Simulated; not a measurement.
# AuNiSb2, r2SCAN: a self-consistent calculation at fixed positions

Program: an electronic-structure code (development build), plane waves with its own PAW datasets. The cell is a known structure type with other elements put in, at an estimated volume. It was generated, and needn't be a real material.

## Input

Lengths are in Å, energies in eV and positions fractional. Keys for the starting density, mixing and convergence are left out.

```yaml
crystal:
  lattice:
    - [4.124173, 0.0, 0.0]
    - [-2.062086, 3.57164, 0.0]
    - [0.0, 0.0, 5.231011]
  atoms:
    - { symbol: Au, position: [0.0, 0.0, 0.0] }
    - { symbol: Ni, position: [0.0, 0.0, 0.5] }
    - { symbol: Sb, position: [0.33333, 0.66667, 0.2703] }
    - { symbol: Sb, position: [0.66667, 0.33333, 0.7297] }
kpoints:
  mp_grid: { grid: [5, 5, 4], shift: [0.0, 0.0, 0.5] }
magnetization:
  spin_polarized: false
scf:
  occupations: { method: fermi_dirac }
  lower_state_search: "off"
hamiltonian:
  pseudopotentials: { kind: paw }
  xc: r2scan
basis:
  ecutwfc: 500
```

## Result

- Free energy: -32007.3494 eV per cell, -8001.8374 eV per atom (its zero depends on the PAW datasets)
- Energy extrapolated to zero smearing: -32007.3180 eV per cell
- Valence electrons: 67
- k-points at the start of the run: 14
- Spin: not polarised

Electrons near each atom are the smooth valence density's integral over a sphere (radii in Å: Au 1.40, Ni 1.38, Sb 1.40). The spheres may overlap, only waves up to 11 Å⁻¹ are summed, and the values aren't ionic charges.

| Atom | Electrons |
|---|---|
| Au 1 | 18.18 |
| Ni 2 | 17.88 |
| Sb 3 | 13.19 |
| Sb 4 | 13.19 |

Long-wave Fourier components of the smooth valence density, as its integral over the cell times exp(-iG·r), in electrons:

| h k l | d, Å | Re | Im |
|---|---|---|---|
| 0 0 1 | 5.231 | -3.41 | 0.00 |
| 0 1 0 | 3.572 | 18.0 | 0.00 |
| 1 0 0 | 3.572 | 18.0 | 0.00 |
| 1 -1 0 | 3.572 | 18.0 | 0.00 |
| 0 1 1 | 2.950 | 14.1 | 0.00 |
| 0 1 -1 | 2.950 | -15.9 | 0.00 |
| 1 0 1 | 2.950 | -15.9 | 0.00 |
| 1 0 -1 | 2.950 | 14.1 | 0.00 |
| 1 -1 1 | 2.950 | 14.1 | 0.00 |
| 1 -1 -1 | 2.950 | -15.9 | 0.00 |
| 0 0 2 | 2.615 | 7.82 | 0.00 |
| 0 1 2 | 2.110 | 21.9 | 0.00 |
| 0 1 -2 | 2.110 | 27.4 | 0.00 |
| 1 0 2 | 2.110 | 27.4 | 0.00 |

This state isn't known to be the ground state.
